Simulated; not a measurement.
# Si4Pr, PBE: a self-consistent calculation at fixed positions

Program: an electronic-structure code (development build), plane waves with its own PAW datasets. The cell is a crystal's, with a point defect. It was generated, and needn't be a real material.

## Input

Lengths are in Å, energies in eV and positions fractional. Keys for the starting density, mixing and convergence are left out.

```yaml
crystal:
  lattice:
    - [0.00034, 4.027091, -0.034719]
    - [4.083663, 0.00034, 0.002063]
    - [2.038603, 2.070924, -6.688336]
  atoms:
    - { symbol: Si, position: [0.398548, 0.420143, 0.161553] }
    - { symbol: Si, position: [0.161945, 0.671252, 0.658179] }
    - { symbol: Si, position: [0.335976, 0.811653, 0.33939] }
    - { symbol: Si, position: [0.588325, 0.580844, 0.84039] }
    - { symbol: Pr, position: [0.003987, 0.016048, 0.999842] }
kpoints:
  mp_grid: { grid: [5, 5, 3], shift: [0.5, 0.0, 0.5] }
magnetization:
  spin_polarized: false
scf:
  occupations: { method: fermi_dirac }
  lower_state_search: "off"
hamiltonian:
  pseudopotentials: { kind: paw }
  xc: pbe
basis:
  ecutwfc: 420
```

## Result

- Free energy: -9477.3499 eV per cell, -1895.4700 eV per atom (its zero depends on the PAW datasets)
- Energy extrapolated to zero smearing: -9477.1699 eV per cell
- Valence electrons: 29
- k-points at the start of the run: 38
- Spin: not polarised

Electrons near each atom are the smooth valence density's integral over a sphere (radii in Å: Si 1.40, Pr 1.40). The spheres may overlap, only waves up to 11 Å⁻¹ are summed, and the values aren't ionic charges.

| Atom | Electrons |
|---|---|
| Si 1 | 3.70 |
| Si 2 | 3.61 |
| Si 3 | 3.60 |
| Si 4 | 3.72 |
| Pr 5 | 10.53 |

Long-wave Fourier components of the smooth valence density, as its integral over the cell times exp(-iG·r), in electrons:

| h k l | d, Å | Re | Im |
|---|---|---|---|
| 0 0 1 | 6.671 | 10.6 | -0.04 |
| 0 1 0 | 3.906 | 4.08 | 2.58 |
| 0 1 1 | 3.904 | 4.48 | -3.86 |
| 1 0 1 | 3.873 | 4.09 | 2.98 |
| 1 0 0 | 3.837 | 4.47 | -3.36 |
| 0 0 2 | 3.336 | 4.09 | 0.00 |
| 1 0 2 | 3.011 | 5.10 | -0.40 |
| 0 1 -1 | 3.010 | 5.27 | -0.84 |
| 0 1 2 | 3.006 | 5.29 | -0.56 |
| 1 0 -1 | 2.960 | 5.37 | -0.12 |
| 1 1 1 | 2.868 | 5.07 | -0.74 |
| 1 -1 0 | 2.867 | 5.10 | 0.57 |
| 1 -1 1 | 2.647 | 6.33 | 0.35 |
| 1 1 2 | 2.646 | 6.15 | -0.47 |

This state isn't known to be the ground state.
